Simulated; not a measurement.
# TeOs2Sb2, PBE with spin-orbit coupling: a self-consistent calculation at fixed positions

Program: an electronic-structure code (development build), plane waves with its own PAW datasets. The cell is a known structure type with other elements put in, at an estimated volume. It was generated, and needn't be a real material.

## Input

Lengths are in Å, energies in eV and positions fractional. Keys for the starting density, mixing and convergence are left out.

```yaml
crystal:
  lattice:
    - [0.0, 3.979882, 0.0]
    - [3.979882, 0.0, 0.0]
    - [1.989941, 1.989941, -7.248335]
  atoms:
    - { symbol: Te, position: [0.0, 0.0, 0.0] }
    - { symbol: Os, position: [0.75, 0.25, 0.5] }
    - { symbol: Os, position: [0.25, 0.75, 0.5] }
    - { symbol: Sb, position: [0.37, 0.37, 0.26] }
    - { symbol: Sb, position: [0.63, 0.63, 0.74] }
kpoints:
  mp_grid: { grid: [5, 5, 3], shift: [0.5, 0.5, 0.0] }
magnetization:
  noncollinear: true
  spin_orbit: true
scf:
  occupations: { method: fermi_dirac }
hamiltonian:
  pseudopotentials: { kind: paw_fr }
  xc: pbe
basis:
  ecutwfc: 420
```

## Result

- Free energy: -42781.0366 eV per cell, -8556.2073 eV per atom (its zero depends on the PAW datasets)
- Energy extrapolated to zero smearing: -42780.9490 eV per cell
- Valence electrons: 78
- k-points at the start of the run: 24
- Spin: spinor wavefunctions, with every site's spin moment under 0.01 μB

Electrons near each atom are the smooth valence density's integral over a sphere (radii in Å: Te 1.40, Os 1.40, Sb 1.40). The spheres may overlap, only waves up to 11 Å⁻¹ are summed, and the values aren't ionic charges.

| Atom | Electrons |
|---|---|
| Te 1 | 13.97 |
| Os 2 | 14.94 |
| Os 3 | 14.94 |
| Sb 4 | 13.29 |
| Sb 5 | 13.29 |

Long-wave Fourier components of the smooth valence density, as its integral over the cell times exp(-iG·r), in electrons:

| h k l | d, Å | Re | Im |
|---|---|---|---|
| 0 0 1 | 7.248 | -16.1 | 0.00 |
| 0 1 0 | 3.838 | -3.17 | 0.00 |
| 0 1 1 | 3.838 | -3.17 | 0.00 |
| 1 0 0 | 3.838 | -3.17 | 0.00 |
| 1 0 1 | 3.838 | -3.17 | 0.00 |
| 0 0 2 | 3.624 | 12.1 | 0.00 |
| 0 1 2 | 3.072 | 23.4 | 0.00 |
| 0 1 -1 | 3.072 | 23.4 | 0.00 |
| 1 0 2 | 3.072 | 23.4 | 0.00 |
| 1 0 -1 | 3.072 | 23.4 | 0.00 |
| 1 1 1 | 2.814 | 8.68 | 0.00 |
| 1 -1 0 | 2.814 | 8.70 | 0.00 |
| 1 1 0 | 2.623 | 22.8 | 0.00 |
| 1 1 2 | 2.623 | 22.8 | 0.00 |

This state isn't known to be the ground state.
